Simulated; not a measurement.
# Ni4Pr4Ag2O4Nd2H2, PBE: a self-consistent calculation at fixed positions

Program: an electronic-structure code (development build), plane waves with its own PAW datasets. The cell is a stack of two films. It was generated, and needn't be a real material.

## Input

Lengths are in Å, energies in eV and positions fractional. Keys for the starting density, mixing and convergence are left out.

```yaml
crystal:
  lattice:
    - [3.758573, -0.043093, -0.026042]
    - [0.077935, -6.869605, -0.145947]
    - [-0.08695, 0.269439, 12.671969]
  atoms:
    - { symbol: Ni, position: [0.861487, 0.171938, 0.532351] }
    - { symbol: Ni, position: [0.871332, 0.675135, 0.365486] }
    - { symbol: Ni, position: [0.864833, 0.420867, 0.039549] }
    - { symbol: Ni, position: [0.871085, 0.911886, 0.211098] }
    - { symbol: Pr, position: [0.358006, 0.970572, 0.397877] }
    - { symbol: Pr, position: [0.353225, 0.475325, 0.499472] }
    - { symbol: Pr, position: [0.350537, 0.616941, 0.172561] }
    - { symbol: Pr, position: [0.359752, 0.118823, 0.080501] }
    - { symbol: Ag, position: [0.868351, 0.294551, 0.287153] }
    - { symbol: Ag, position: [0.866551, 0.790273, 0.617312] }
    - { symbol: O, position: [0.384013, 0.937929, 0.772902] }
    - { symbol: O, position: [0.892112, 0.684561, 0.920532] }
    - { symbol: Nd, position: [0.404067, 0.424576, 0.946488] }
    - { symbol: Nd, position: [0.895576, 0.201448, 0.74769] }
    - { symbol: O, position: [0.397949, 0.431465, 0.775724] }
    - { symbol: O, position: [0.900222, 0.197189, 0.91823] }
    - { symbol: H, position: [0.402734, 0.899243, 0.843008] }
    - { symbol: H, position: [0.893235, 0.721688, 0.852609] }
kpoints:
  mp_grid: { grid: [5, 3, 2], shift: [0.0, 0.0, 0.5] }
magnetization:
  spin_polarized: false
scf:
  occupations: { method: fermi_dirac }
  lower_state_search: "off"
hamiltonian:
  pseudopotentials: { kind: paw }
  xc: pbe
basis:
  ecutwfc: 420
```

## Result

- Free energy: -83241.0120 eV per cell, -4624.5007 eV per atom (its zero depends on the PAW datasets)
- Energy extrapolated to zero smearing: -83239.7705 eV per cell
- Valence electrons: 216
- k-points at the start of the run: 15
- Spin: not polarised

Electrons near each atom are the smooth valence density's integral over a sphere (radii in Å: Ni 1.38, Pr 1.40, Ag 1.40, O 0.95, Nd 1.40, H 0.66). The spheres may overlap, only waves up to 11 Å⁻¹ are summed, and the values aren't ionic charges.

| Atom | Electrons |
|---|---|
| Ni 1 | 17.55 |
| Ni 2 | 17.59 |
| Ni 3 | 18.59 |
| Ni 4 | 17.62 |
| Pr 5 | 10.48 |
| Pr 6 | 10.41 |
| Pr 7 | 10.55 |
| Pr 8 | 10.53 |
| Ag 9 | 18.04 |
| Ag 10 | 17.93 |
| O 11 | 5.78 |
| O 12 | 5.82 |
| Nd 13 | 12.36 |
| Nd 14 | 11.59 |
| O 15 | 5.59 |
| O 16 | 5.66 |
| H 17 | 1.13 |
| H 18 | 1.22 |

Long-wave Fourier components of the smooth valence density, as its integral over the cell times exp(-iG·r), in electrons:

| h k l | d, Å | Re | Im |
|---|---|---|---|
| 0 0 1 | 12.663 | -5.66 | -24.3 |
| 0 1 0 | 6.864 | -7.58 | -14.2 |
| 0 0 2 | 6.331 | 4.81 | -1.17 |
| 0 1 -1 | 6.144 | -29.5 | -18.5 |
| 0 1 1 | 5.930 | -11.2 | -14.2 |
| 0 1 -2 | 4.755 | -24.8 | -2.27 |
| 0 1 2 | 4.559 | -19.0 | -28.4 |
| 0 0 3 | 4.221 | 6.64 | 9.94 |
| 1 0 0 | 3.758 | 41.6 | 42.8 |
| 0 1 -3 | 3.665 | -13.5 | -0.54 |
| 1 0 -1 | 3.615 | -23.0 | -0.36 |
| 1 0 1 | 3.590 | -1.22 | -24.7 |
| 0 1 3 | 3.530 | -23.9 | 9.33 |
| 0 2 0 | 3.432 | -15.2 | 9.51 |

This state isn't known to be the ground state.
